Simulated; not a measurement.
# CSH4, a composed functional: a self-consistent calculation at fixed positions

Program: an electronic-structure code (development build), plane waves with its own PAW datasets. The system is an isolated atom, molecule or cluster in a periodic box.

## Input

Lengths are in Å, energies in eV and positions fractional. Keys for the starting density, mixing and convergence are left out.

```yaml
crystal:
  lattice:
    - [12.791592, 0.0, 0.0]
    - [0.0, 12.606028, 0.0]
    - [0.0, 0.0, 12.266239]
  atoms:
    - { symbol: C, position: [0.542084768, 0.48522279, 0.486952045] }
    - { symbol: S, position: [0.458597939, 0.593353712, 0.496272991] }
    - { symbol: H, position: [0.59925283, 0.503163793, 0.41791085] }
    - { symbol: H, position: [0.586788249, 0.488963922, 0.566030059] }
    - { symbol: H, position: [0.504203968, 0.406646288, 0.466135486] }
    - { symbol: H, position: [0.40074717, 0.557136738, 0.58208915] }
kpoints:
  mp_grid: { grid: [1, 1, 1], shift: [0.0, 0.0, 0.0] }
magnetization:
  spin_polarized: false
scf:
  occupations: { method: fermi_dirac }
  lower_state_search: "off"
hamiltonian:
  pseudopotentials: { kind: paw }
  xc:
    exchange: { pbe: { weight: 1.0, kappa: 0.597, mu: 0.2234 } }
    correlation: pbe
basis:
  ecutwfc: 420
```

## Result

- Free energy: -1214.4989 eV per cell, -202.4165 eV per atom (its zero depends on the PAW datasets)
- Energy extrapolated to zero smearing: -1214.4989 eV per cell
- Valence electrons: 14
- k-points at the start of the run: 1
- Spin: not polarised

Electrons near each atom are the smooth valence density's integral over a sphere (radii in Å: C 1.06, S 1.32, H 0.66). The spheres may overlap, only waves up to 11 Å⁻¹ are summed, and the values aren't ionic charges.

| Atom | Electrons |
|---|---|
| C 1 | 4.46 |
| S 2 | 5.75 |
| H 3 | 0.81 |
| H 4 | 0.83 |
| H 5 | 0.82 |
| H 6 | 0.74 |

Long-wave Fourier components of the smooth valence density, as its integral over the cell times exp(-iG·r), in electrons:

| h k l | d, Å | Re | Im |
|---|---|---|---|
| 1 0 0 | 12.792 | -12.7 | 0.02 |
| 0 1 0 | 12.606 | -12.2 | 2.66 |
| 0 0 1 | 12.266 | -13.1 | -0.30 |
| 1 1 0 | 8.979 | 12.2 | -2.69 |
| 1 -1 0 | 8.979 | 9.94 | 2.08 |
| 1 0 1 | 8.853 | 12.2 | 0.29 |
| 1 0 -1 | 8.853 | 11.6 | -0.33 |
| 0 1 1 | 8.791 | 11.3 | -2.21 |
| 0 1 -1 | 8.791 | 11.6 | -2.76 |
| 1 1 1 | 7.245 | -11.6 | 2.28 |
| 1 1 -1 | 7.245 | -11.3 | 2.74 |
| 1 -1 1 | 7.245 | -9.81 | -2.27 |
| 1 -1 -1 | 7.245 | -8.86 | -1.62 |
| 2 0 0 | 6.396 | 9.31 | -0.11 |

This state isn't known to be the ground state.
